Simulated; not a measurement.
# Cd4As3Cs, PBE: a self-consistent calculation at fixed positions

Program: an electronic-structure code (development build), plane waves with its own PAW datasets. The cell is a known structure type with other elements put in, at an estimated volume. It was generated, and needn't be a real material.

## Input

Lengths are in Å, energies in eV and positions fractional. Keys for the starting density, mixing and convergence are left out.

```yaml
crystal:
  lattice:
    - [2.257938, 3.910857, 0.0]
    - [-2.257938, 3.910857, 0.0]
    - [0.0, -2.607238, 12.089062]
  atoms:
    - { symbol: Cd, position: [0.08918, 0.08918, 0.26754] }
    - { symbol: Cd, position: [0.91082, 0.91082, 0.73246] }
    - { symbol: Cd, position: [0.30141, 0.30141, 0.90423] }
    - { symbol: Cd, position: [0.69859, 0.69859, 0.09577] }
    - { symbol: As, position: [0.22775, 0.22775, 0.68325] }
    - { symbol: As, position: [0.77225, 0.77225, 0.31675] }
    - { symbol: As, position: [0.0, 0.0, 0.0] }
    - { symbol: Cs, position: [0.5, 0.5, 0.5] }
kpoints:
  mp_grid: { grid: [5, 5, 2], shift: [0.5, 0.5, 0.0] }
magnetization:
  spin_polarized: false
scf:
  occupations: { method: fermi_dirac }
  lower_state_search: "off"
hamiltonian:
  pseudopotentials: { kind: paw }
  xc: pbe
basis:
  ecutwfc: 420
```

## Result

- Free energy: -53258.7058 eV per cell, -6657.3382 eV per atom (its zero depends on the PAW datasets)
- Energy extrapolated to zero smearing: -53258.7017 eV per cell
- Valence electrons: 134
- k-points at the start of the run: 18
- Spin: not polarised

Electrons near each atom are the smooth valence density's integral over a sphere (radii in Å: Cd 1.40, As 1.40, Cs 1.40). The spheres may overlap, only waves up to 11 Å⁻¹ are summed, and the values aren't ionic charges.

| Atom | Electrons |
|---|---|
| Cd 1 | 18.75 |
| Cd 2 | 18.75 |
| Cd 3 | 18.68 |
| Cd 4 | 18.68 |
| As 5 | 14.10 |
| As 6 | 14.10 |
| As 7 | 13.99 |
| Cs 8 | 6.73 |

Long-wave Fourier components of the smooth valence density, as its integral over the cell times exp(-iG·r), in electrons:

| h k l | d, Å | Re | Im |
|---|---|---|---|
| 0 0 1 | 12.089 | 22.1 | 0.00 |
| 0 0 2 | 6.045 | -20.1 | 0.00 |
| 0 0 3 | 4.030 | 32.7 | 0.00 |
| 0 1 0 | 3.888 | 26.8 | 0.00 |
| 1 0 0 | 3.888 | 26.8 | 0.00 |
| 1 1 -1 | 3.888 | 26.8 | 0.00 |
| 0 1 -1 | 3.823 | -17.5 | 0.00 |
| 1 0 -1 | 3.823 | -17.5 | 0.00 |
| 1 1 0 | 3.823 | -17.5 | 0.00 |
| 0 1 1 | 3.591 | 24.0 | 0.00 |
| 1 0 1 | 3.591 | 24.0 | 0.00 |
| 1 1 -2 | 3.591 | 24.0 | 0.00 |
| 0 1 -2 | 3.442 | -35.4 | 0.00 |
| 1 0 -2 | 3.442 | -35.4 | 0.00 |

This state isn't known to be the ground state.
